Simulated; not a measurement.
# NiV2Se4, HSE06: a self-consistent calculation at fixed positions

Program: an electronic-structure code (development build), plane waves with its own PAW datasets. The cell is strained, with displaced atoms. It was generated, and needn't be a real material.

## Input

Lengths are in Å, energies in eV and positions fractional. Keys for the starting density, mixing and convergence are left out.

```yaml
crystal:
  lattice:
    - [0.008691, 3.510499, 0.005145]
    - [3.156824, -1.747484, 0.000814]
    - [0.298486, -0.01652, -12.131505]
  atoms:
    - { symbol: Ni, position: [0.008261, 0.006295, 0.999132] }
    - { symbol: V, position: [0.945333, 0.90561, 0.742581] }
    - { symbol: V, position: [0.031072, 0.082052, 0.259629] }
    - { symbol: Se, position: [0.322466, 0.656001, 0.638288] }
    - { symbol: Se, position: [0.657233, 0.324368, 0.364582] }
    - { symbol: Se, position: [0.336885, 0.670296, 0.109491] }
    - { symbol: Se, position: [0.665036, 0.318472, 0.888354] }
kpoints:
  mp_grid: { grid: [4, 4, 1], shift: [0, 0, 0] }
magnetization:
  spin_polarized: false
scf:
  occupations: { method: fermi_dirac, width: 0.1229 }
hamiltonian:
  pseudopotentials: { kind: paw }
  xc: hse06
basis:
  ecutwfc: 420
```

## Result

The hybrid ran on the mesh above. Its free energy and density were then corrected to a 6×6×2 mesh, by adding the change that a PBE run showed between the two meshes.

- Free energy: -33544.2268 eV per cell, -4792.0324 eV per atom (its zero depends on the PAW datasets)
- Valence electrons: 108
- k-points at the start of the run: 10
- Spin: not polarised

Electrons near each atom are the smooth valence density's integral over a sphere (radii in Å: Ni 1.38, V 1.40, Se 1.40). The spheres may overlap, only waves up to 11 Å⁻¹ are summed, and the values aren't ionic charges.

| Atom | Electrons |
|---|---|
| Ni 1 | 17.85 |
| V 2 | 12.22 |
| V 3 | 12.19 |
| Se 4 | 15.23 |
| Se 5 | 15.23 |
| Se 6 | 15.15 |
| Se 7 | 15.18 |

Long-wave Fourier components of the smooth valence density, as its integral over the cell times exp(-iG·r), in electrons:

| h k l | d, Å | Re | Im |
|---|---|---|---|
| 0 0 1 | 12.132 | 19.9 | 0.45 |
| 0 0 2 | 6.066 | -5.04 | 0.64 |
| 0 0 3 | 4.044 | 27.5 | -0.66 |
| 0 1 0 | 3.160 | 7.04 | -1.04 |
| 0 1 1 | 3.076 | 1.87 | -0.94 |
| 1 0 0 | 3.075 | 7.63 | -0.15 |
| 1 -1 0 | 3.062 | 7.02 | 0.87 |
| 0 1 -1 | 3.041 | 23.3 | 0.69 |
| 0 0 4 | 3.033 | -11.3 | 0.04 |
| 1 0 1 | 2.987 | 9.18 | 0.16 |
| 1 -1 -1 | 2.979 | 8.84 | 0.75 |
| 1 0 -1 | 2.975 | 13.2 | -1.06 |
| 1 -1 1 | 2.959 | 13.0 | -0.03 |
| 0 1 2 | 2.830 | 37.0 | 0.97 |

This state isn't known to be the ground state.
